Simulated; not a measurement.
# Zr2Si2O8, r2SCAN: a self-consistent calculation at fixed positions

Program: an electronic-structure code (development build), plane waves with its own PAW datasets. The cell matches entry 1549090 of the Crystallography Open Database, at 1.033 times its volume per atom.

## Input

Lengths are in Å, energies in eV and positions fractional. Keys for the starting density, mixing and convergence are left out.

```yaml
crystal:
  lattice:
    - [-2.3924197, 2.3924197, 5.31143452]
    - [2.3924197, -2.3924197, 5.31143452]
    - [2.3924197, 2.3924197, -5.31143452]
  atoms:
    - { symbol: Zr, position: [0.5, 0.5, 0.0] }
    - { symbol: Zr, position: [0.25, 0.75, 0.5] }
    - { symbol: Si, position: [0.0, 0.0, 0.0] }
    - { symbol: Si, position: [0.75, 0.25, 0.5] }
    - { symbol: O, position: [0.21, 0.35, 0.42] }
    - { symbol: O, position: [0.1, 0.18, 0.64] }
    - { symbol: O, position: [0.93, 0.79, 0.58] }
    - { symbol: O, position: [0.54, 0.46, 0.36] }
    - { symbol: O, position: [0.54, 0.9, 0.08] }
    - { symbol: O, position: [0.65, 0.07, 0.86] }
    - { symbol: O, position: [0.82, 0.46, 0.92] }
    - { symbol: O, position: [0.21, 0.79, 0.14] }
kpoints:
  mp_grid: { grid: [4, 4, 5], shift: [0.5, 0.5, 0.5] }
magnetization:
  spin_polarized: false
scf:
  occupations: { method: fermi_dirac }
  lower_state_search: "off"
hamiltonian:
  pseudopotentials: { kind: paw }
  xc: r2scan
basis:
  ecutwfc: 500
```

## Result

- Free energy: -14235.5668 eV per cell, -1186.2972 eV per atom (its zero depends on the PAW datasets)
- Energy extrapolated to zero smearing: -14235.5668 eV per cell
- Valence electrons: 80
- k-points at the start of the run: 40
- Spin: not polarised

Electrons near each atom are the smooth valence density's integral over a sphere (radii in Å: Zr 1.40, Si 1.40, O 0.95). The spheres may overlap, only waves up to 11 Å⁻¹ are summed, and the values aren't ionic charges.

| Atom | Electrons |
|---|---|
| Zr 1 | 10.04 |
| Zr 2 | 10.04 |
| Si 3 | 6.47 |
| Si 4 | 6.47 |
| O 5 | 5.90 |
| O 6 | 5.90 |
| O 7 | 5.90 |
| O 8 | 5.90 |
| O 9 | 5.90 |
| O 10 | 5.90 |
| O 11 | 5.90 |
| O 12 | 5.90 |

Long-wave Fourier components of the smooth valence density, as its integral over the cell times exp(-iG·r), in electrons:

| h k l | d, Å | Re | Im |
|---|---|---|---|
| 0 1 0 | 4.363 | -5.50 | 5.50 |
| 0 1 -1 | 4.363 | -5.50 | -5.50 |
| 1 0 0 | 4.363 | -5.50 | -5.50 |
| 1 0 -1 | 4.363 | -5.50 | 5.50 |
| 0 2 -1 | 2.854 | 9.68 | 0.00 |
| 1 1 0 | 2.854 | 9.68 | 0.00 |
| 1 1 -2 | 2.854 | 9.68 | 0.00 |
| 2 0 -1 | 2.854 | 9.68 | 0.00 |
| 1 2 -2 | 2.846 | 3.32 | -3.32 |
| 1 2 -1 | 2.846 | 3.32 | 3.32 |
| 2 1 -2 | 2.846 | 3.32 | 3.32 |
| 2 1 -1 | 2.846 | 3.32 | -3.32 |
| 2 2 -2 | 2.656 | 5.09 | 0.00 |
| 1 -1 1 | 2.392 | -7.74 | 0.00 |

This state isn't known to be the ground state.
